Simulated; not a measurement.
# O6SrNb2Li2, a composed functional: a self-consistent calculation at fixed positions

Program: an electronic-structure code (development build), plane waves with its own PAW datasets. The cell is a crystal's, with a point defect. It was generated, and needn't be a real material.

## Input

Lengths are in Å, energies in eV and positions fractional. Keys for the starting density, mixing and convergence are left out.

```yaml
crystal:
  lattice:
    - [-2.829393, 2.842777, 0.001737]
    - [2.823344, -0.000455, 9.014237]
    - [2.824346, 2.837737, -0.000453]
  atoms:
    - { symbol: O, position: [0.711335, 0.425937, 0.288177] }
    - { symbol: Sr, position: [0.019234, 0.992324, 0.000483] }
    - { symbol: O, position: [0.484639, 0.996087, 0.504414] }
    - { symbol: Nb, position: [0.386291, 0.77399, 0.594557] }
    - { symbol: Nb, position: [0.609365, 0.229318, 0.378678] }
    - { symbol: Li, position: [0.258141, 0.498468, 0.234491] }
    - { symbol: Li, position: [0.754236, 0.504682, 0.753794] }
    - { symbol: O, position: [0.107174, 0.21988, 0.378434] }
    - { symbol: O, position: [0.411577, 0.790468, 0.104245] }
    - { symbol: O, position: [0.912016, 0.78176, 0.611146] }
    - { symbol: O, position: [0.599914, 0.20998, 0.885177] }
kpoints:
  mp_grid: { grid: [5, 2, 5], shift: [0.5, 0.0, 0.5] }
magnetization:
  spin_polarized: false
scf:
  occupations: { method: fermi_dirac }
  lower_state_search: "off"
hamiltonian:
  pseudopotentials: { kind: paw }
  xc: { exchange: rpw86, correlation: pbe }
basis:
  ecutwfc: 420
```

## Result

- Free energy: -16629.0933 eV per cell, -1511.7358 eV per atom (its zero depends on the PAW datasets)
- Energy extrapolated to zero smearing: -16629.0036 eV per cell
- Valence electrons: 78
- k-points at the start of the run: 26
- Spin: not polarised

Electrons near each atom are the smooth valence density's integral over a sphere (radii in Å: O 0.95, Sr 1.40, Nb 1.40, Li 1.40). The spheres may overlap, only waves up to 11 Å⁻¹ are summed, and the values aren't ionic charges.

| Atom | Electrons |
|---|---|
| O 1 | 5.82 |
| Sr 2 | 8.03 |
| O 3 | 5.76 |
| Nb 4 | 11.86 |
| Nb 5 | 12.27 |
| Li 6 | 2.79 |
| Li 7 | 2.77 |
| O 8 | 5.76 |
| O 9 | 5.76 |
| O 10 | 5.76 |
| O 11 | 5.76 |

Long-wave Fourier components of the smooth valence density, as its integral over the cell times exp(-iG·r), in electrons:

| h k l | d, Å | Re | Im |
|---|---|---|---|
| 0 1 0 | 9.015 | 12.5 | -2.05 |
| 0 2 0 | 4.508 | -17.3 | 5.53 |
| 1 0 0 | 3.916 | -13.4 | 3.28 |
| 1 -1 0 | 3.914 | -13.0 | -6.76 |
| 0 0 1 | 3.909 | -12.8 | -5.83 |
| 0 1 1 | 3.908 | -12.8 | 4.32 |
| 1 1 0 | 3.337 | 10.7 | -4.47 |
| 1 -2 0 | 3.335 | 10.5 | 2.73 |
| 0 1 -1 | 3.332 | 11.7 | -4.34 |
| 0 2 1 | 3.332 | 13.0 | -2.82 |
| 0 3 0 | 3.005 | -12.0 | -2.95 |
| 1 0 1 | 2.840 | 4.68 | 1.27 |
| 1 -1 -1 | 2.827 | 4.60 | 0.65 |
| 1 1 1 | 2.709 | 3.81 | -1.50 |

This state isn't known to be the ground state.
